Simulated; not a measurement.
# Zr2O7K2Sr, PBE: a self-consistent calculation at fixed positions

Program: an electronic-structure code (development build), plane waves with its own PAW datasets. The cell is a known structure type with other elements put in, then strained and with its atoms displaced. It was generated, and needn't be a real material.

## Input

Lengths are in Å, energies in eV and positions fractional. Keys for the starting density, mixing and convergence are left out.

```yaml
crystal:
  lattice:
    - [0.009467, 4.094335, 0.002763]
    - [4.078608, 0.009467, 0.02458]
    - [1.976865, 2.04435, -11.117566]
  atoms:
    - { symbol: Zr, position: [0.385303, 0.384527, 0.193681] }
    - { symbol: Zr, position: [0.608818, 0.576592, 0.809462] }
    - { symbol: O, position: [0.718668, 0.681549, 0.638928] }
    - { symbol: O, position: [0.319172, 0.338853, 0.358727] }
    - { symbol: O, position: [0.49974, 0.472789, 0.007448] }
    - { symbol: O, position: [0.077088, 0.606268, 0.829216] }
    - { symbol: O, position: [0.582917, 0.057425, 0.829674] }
    - { symbol: O, position: [0.917187, 0.382428, 0.178026] }
    - { symbol: O, position: [0.399259, 0.919683, 0.170039] }
    - { symbol: K, position: [0.191784, 0.212103, 0.613825] }
    - { symbol: K, position: [0.81803, 0.810115, 0.383492] }
    - { symbol: Sr, position: [0.000885, 0.019996, 0.000486] }
kpoints:
  mp_grid: { grid: [5, 5, 2], shift: [0.0, 0.0, 0.5] }
magnetization:
  spin_polarized: false
scf:
  occupations: { method: fermi_dirac }
  lower_state_search: "off"
hamiltonian:
  pseudopotentials: { kind: paw }
  xc: pbe
basis:
  ecutwfc: 420
```

## Result

- Free energy: -18971.1811 eV per cell, -1580.9318 eV per atom (its zero depends on the PAW datasets)
- Energy extrapolated to zero smearing: -18971.0087 eV per cell
- Valence electrons: 94
- k-points at the start of the run: 25
- Spin: not polarised

Electrons near each atom are the smooth valence density's integral over a sphere (radii in Å: Zr 1.40, O 0.95, K 1.40, Sr 1.40). The spheres may overlap, only waves up to 11 Å⁻¹ are summed, and the values aren't ionic charges.

| Atom | Electrons |
|---|---|
| Zr 1 | 11.11 |
| Zr 2 | 10.83 |
| O 3 | 5.64 |
| O 4 | 5.68 |
| O 5 | 5.63 |
| O 6 | 5.70 |
| O 7 | 5.70 |
| O 8 | 5.71 |
| O 9 | 5.71 |
| K 10 | 7.85 |
| K 11 | 7.85 |
| Sr 12 | 8.01 |

Long-wave Fourier components of the smooth valence density, as its integral over the cell times exp(-iG·r), in electrons:

| h k l | d, Å | Re | Im |
|---|---|---|---|
| 0 0 1 | 11.131 | 14.0 | -0.67 |
| 0 0 2 | 5.565 | -13.8 | -0.02 |
| 1 0 0 | 4.028 | -8.76 | -0.35 |
| 1 0 1 | 4.026 | -14.6 | 0.04 |
| 0 1 0 | 4.020 | -11.3 | -2.77 |
| 0 1 1 | 4.003 | -11.8 | -2.45 |
| 0 0 3 | 3.710 | -6.41 | 0.66 |
| 0 1 -1 | 3.592 | 6.87 | -1.11 |
| 1 0 -1 | 3.587 | 4.59 | -0.88 |
| 1 0 2 | 3.583 | 1.15 | -0.47 |
| 0 1 2 | 3.556 | 0.72 | -0.78 |
| 0 1 -2 | 3.026 | 16.1 | -0.21 |
| 1 0 -2 | 3.016 | 14.0 | 0.55 |
| 1 0 3 | 3.012 | 14.4 | 1.92 |

This state isn't known to be the ground state.
